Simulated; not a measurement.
# Tm2O6Co2, PBEsol +U: a self-consistent calculation at fixed positions

Program: an electronic-structure code (development build), plane waves with its own PAW datasets. The cell is a known structure type with other elements put in, at an estimated volume. It was generated, and needn't be a real material.

## Input

Lengths are in Å, energies in eV and positions fractional. Keys for the starting density, mixing and convergence are left out.

```yaml
crystal:
  lattice:
    - [3.70178574, 3.70178574, 0.0]
    - [3.70178574, -3.70178574, 0.0]
    - [0.0, 0.0, 3.70178574]
  atoms:
    - { symbol: Tm, position: [0.0, 0.0, 0.0], spin: -2.0 }
    - { symbol: Tm, position: [0.5, 0.5, 0.0], spin: -2.0 }
    - { symbol: O, position: [0.0, 0.5, 0.0] }
    - { symbol: O, position: [0.5, 0.0, 0.0] }
    - { symbol: O, position: [0.25, 0.75, 0.5] }
    - { symbol: O, position: [0.75, 0.25, 0.5] }
    - { symbol: O, position: [0.25, 0.25, 0.5] }
    - { symbol: O, position: [0.75, 0.75, 0.5] }
    - { symbol: Co, position: [0.0, 0.5, 0.5], spin: 3.0 }
    - { symbol: Co, position: [0.5, 0.0, 0.5], spin: 3.0 }
kpoints:
  mp_grid: { grid: [4, 4, 5], shift: [0.0, 0.0, 0.0] }
magnetization:
  spin_polarized: true
scf:
  occupations: { method: tetrahedron }
hamiltonian:
  pseudopotentials: { kind: paw }
  xc: pbesol
  hubbard:
    projectors: all-electron-ortho-atomic
    sites:
      - { species: Co, l: d, u_eff: 4.73 }
      - { species: Tm, l: f, u_eff: 6.59 }
      - { species: O, l: p, u_eff: 0.0 }
    v: [{ species: [Co, O], l: [d, p], v: 1.48, r_cut: 2.221 }]
basis:
  ecutwfc: 420
```

## Result

- Free energy: -39141.8305 eV per cell, -3914.1831 eV per atom (its zero depends on the PAW datasets)
- Valence electrons: 116
- k-points at the start of the run: 42 (the crystal's symmetry wasn't imposed)
- Spin: collinear
- Total spin moment of the cell: about -4.0 μB

Electrons near each atom are the smooth valence density's integral over a sphere (radii in Å: Tm 1.40, O 0.95, Co 1.39). The spheres may overlap, only waves up to 11 Å⁻¹ are summed, and the values aren't ionic charges. The spin moments are the program's own, from other spheres that don't overlap.

| Atom | Electrons | Spin moment, μB |
|---|---|---|
| Tm 1 | 20.49 | -1.96 |
| Tm 2 | 20.49 | -1.96 |
| O 3 | 5.74 | -0.01 |
| O 4 | 5.74 | -0.01 |
| O 5 | 5.74 | -0.01 |
| O 6 | 5.74 | -0.01 |
| O 7 | 5.74 | -0.01 |
| O 8 | 5.74 | -0.01 |
| Co 9 | 18.51 | 0.00 |
| Co 10 | 18.51 | 0.00 |

Long-wave Fourier components of the smooth valence density, as its integral over the cell times exp(-iG·r), in electrons:

| h k l | d, Å | Re | Im |
|---|---|---|---|
| 1 1 0 | 3.702 | -2.64 | 0.00 |
| 1 -1 0 | 3.702 | -2.64 | 0.00 |
| 0 0 1 | 3.702 | -2.63 | 0.00 |
| 0 2 0 | 2.618 | 43.5 | 0.00 |
| 1 1 1 | 2.618 | 43.5 | 0.00 |
| 1 1 -1 | 2.618 | 43.5 | 0.00 |
| 1 -1 1 | 2.618 | 43.5 | 0.00 |
| 1 -1 -1 | 2.618 | 43.5 | 0.00 |
| 2 0 0 | 2.618 | 43.5 | 0.00 |
| 0 2 1 | 2.137 | 23.9 | 0.00 |
| 0 2 -1 | 2.137 | 23.9 | 0.00 |
| 2 0 1 | 2.137 | 23.9 | 0.00 |
| 2 0 -1 | 2.137 | 23.9 | 0.00 |
| 2 2 0 | 1.851 | 54.8 | 0.00 |

This state isn't known to be the ground state. An open f shell has many self-consistent states, and a run often ends in a higher one.
